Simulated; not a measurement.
# AuNMn3, PBE: a self-consistent calculation at fixed positions

Program: an electronic-structure code (development build), plane waves with its own PAW datasets. The cell is a known structure type with other elements put in, then strained and with its atoms displaced. It was generated, and needn't be a real material.

## Input

Lengths are in Å, energies in eV and positions fractional. Keys for the starting density, mixing and convergence are left out.

```yaml
crystal:
  lattice:
    - [4.091857, 0.051899, -0.024473]
    - [0.051899, 4.058548, 0.092569]
    - [-0.024473, 0.092569, 4.102971]
  atoms:
    - { symbol: Au, position: [0.97186, 0.98992, 0.998784] }
    - { symbol: "N", position: [0.522618, 0.513189, 0.472004] }
    - { symbol: Mn, position: [0.988244, 0.506332, 0.513436] }
    - { symbol: Mn, position: [0.524197, 0.982436, 0.52738] }
    - { symbol: Mn, position: [0.470342, 0.536367, 0.006131] }
kpoints:
  mp_grid: { grid: [5, 5, 5], shift: [0.0, 0.5, 0.5] }
magnetization:
  spin_polarized: false
scf:
  occupations: { method: fermi_dirac }
  lower_state_search: "off"
hamiltonian:
  pseudopotentials: { kind: paw }
  xc: pbe
basis:
  ecutwfc: 420
```

## Result

- Free energy: -25228.3209 eV per cell, -5045.6642 eV per atom (its zero depends on the PAW datasets)
- Energy extrapolated to zero smearing: -25228.1593 eV per cell
- Valence electrons: 69
- k-points at the start of the run: 63
- Spin: not polarised

Electrons near each atom are the smooth valence density's integral over a sphere (radii in Å: Au 1.40, N 1.02, Mn 1.40). The spheres may overlap, only waves up to 11 Å⁻¹ are summed, and the values aren't ionic charges.

| Atom | Electrons |
|---|---|
| Au 1 | 17.86 |
| N 2 | 4.98 |
| Mn 3 | 14.60 |
| Mn 4 | 14.64 |
| Mn 5 | 14.60 |

Long-wave Fourier components of the smooth valence density, as its integral over the cell times exp(-iG·r), in electrons:

| h k l | d, Å | Re | Im |
|---|---|---|---|
| 0 0 1 | 4.099 | -1.31 | 2.05 |
| 1 0 0 | 4.091 | -1.45 | 3.62 |
| 0 1 0 | 4.054 | -1.36 | 5.82 |
| 0 1 1 | 2.951 | 4.75 | 3.21 |
| 1 1 0 | 2.918 | 4.02 | 1.59 |
| 1 0 -1 | 2.914 | 4.47 | -2.84 |
| 1 0 1 | 2.877 | 3.71 | -2.46 |
| 1 -1 0 | 2.843 | 3.73 | 6.60 |
| 0 1 -1 | 2.819 | 4.64 | -0.69 |
| 1 1 1 | 2.404 | 32.5 | -0.64 |
| 1 -1 -1 | 2.382 | 31.7 | 6.38 |
| 1 1 -1 | 2.351 | 32.2 | 5.25 |
| 1 -1 1 | 2.293 | 30.1 | 0.53 |
| 0 0 2 | 2.050 | 31.7 | -3.61 |

This state isn't known to be the ground state.
